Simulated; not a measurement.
# Zn2W2O8, a composed functional: a self-consistent calculation at fixed positions

Program: an electronic-structure code (development build), plane waves with its own PAW datasets. The cell is strained, with displaced atoms. It was generated, and needn't be a real material.

## Input

Lengths are in Å, energies in eV and positions fractional. Keys for the starting density, mixing and convergence are left out.

```yaml
crystal:
  lattice:
    - [4.73875027, -0.02076596, 0.00590217]
    - [-0.02531151, 5.72926, -0.06133812]
    - [-0.04872312, -0.05258738, 4.94070691]
  atoms:
    - { symbol: Zn, position: [0.50200578, 0.68298415, 0.2474413] }
    - { symbol: Zn, position: [0.4951641, 0.31504421, 0.75893253] }
    - { symbol: W, position: [0.9836299, 0.1815494, 0.24635884] }
    - { symbol: W, position: [0.00808204, 0.82939346, 0.74834843] }
    - { symbol: O, position: [0.23973804, 0.3501126, 0.38850066] }
    - { symbol: O, position: [0.75433107, 0.35343076, 0.10573264] }
    - { symbol: O, position: [0.74974615, 0.63783242, 0.59228707] }
    - { symbol: O, position: [0.24530523, 0.64337935, 0.88609429] }
    - { symbol: O, position: [0.18660678, 0.90178283, 0.47184024] }
    - { symbol: O, position: [0.80844338, 0.89341012, 0.02445553] }
    - { symbol: O, position: [0.81168756, 0.10950962, 0.52397494] }
    - { symbol: O, position: [0.20558603, 0.10575989, 0.95915891] }
kpoints:
  mp_grid: { grid: [4, 3, 4], shift: [0.0, 0.5, 0.0] }
magnetization:
  spin_polarized: false
scf:
  occupations: { method: fermi_dirac, width: 0.084 }
  lower_state_search: "off"
hamiltonian:
  pseudopotentials: { kind: paw }
  xc: { exchange: { b88: 0.69, pbe: 0.31 }, correlation: lyp }
basis:
  ecutwfc: 420
```

## Result

- Free energy: -31996.9333 eV per cell, -2666.4111 eV per atom (its zero depends on the PAW datasets)
- Energy extrapolated to zero smearing: -31996.9333 eV per cell
- Valence electrons: 100
- k-points at the start of the run: 26
- Spin: not polarised

Electrons near each atom are the smooth valence density's integral over a sphere (radii in Å: Zn 1.40, W 1.40, O 0.95). The spheres may overlap, only waves up to 11 Å⁻¹ are summed, and the values aren't ionic charges.

| Atom | Electrons |
|---|---|
| Zn 1 | 11.04 |
| Zn 2 | 11.09 |
| W 3 | 15.44 |
| W 4 | 15.13 |
| O 5 | 5.91 |
| O 6 | 6.00 |
| O 7 | 5.80 |
| O 8 | 5.89 |
| O 9 | 6.02 |
| O 10 | 6.01 |
| O 11 | 6.04 |
| O 12 | 5.91 |

Long-wave Fourier components of the smooth valence density, as its integral over the cell times exp(-iG·r), in electrons:

| h k l | d, Å | Re | Im |
|---|---|---|---|
| 0 1 0 | 5.728 | 5.42 | -1.01 |
| 0 0 1 | 4.940 | 0.42 | 0.11 |
| 1 0 0 | 4.738 | 8.55 | 0.20 |
| 0 1 -1 | 3.781 | 6.32 | -1.38 |
| 0 1 1 | 3.702 | -6.33 | 0.33 |
| 1 -1 0 | 3.667 | 19.6 | -0.07 |
| 1 1 0 | 3.635 | 20.6 | -0.61 |
| 1 0 -1 | 3.435 | -3.66 | -0.13 |
| 1 0 1 | 3.405 | 1.22 | -0.43 |
| 1 1 -1 | 2.957 | 27.6 | 0.89 |
| 1 -1 1 | 2.954 | 26.5 | 0.57 |
| 1 -1 -1 | 2.935 | -28.7 | -0.77 |
| 1 1 1 | 2.900 | -25.8 | 1.34 |
| 0 2 0 | 2.864 | -19.2 | 0.05 |

This state isn't known to be the ground state.
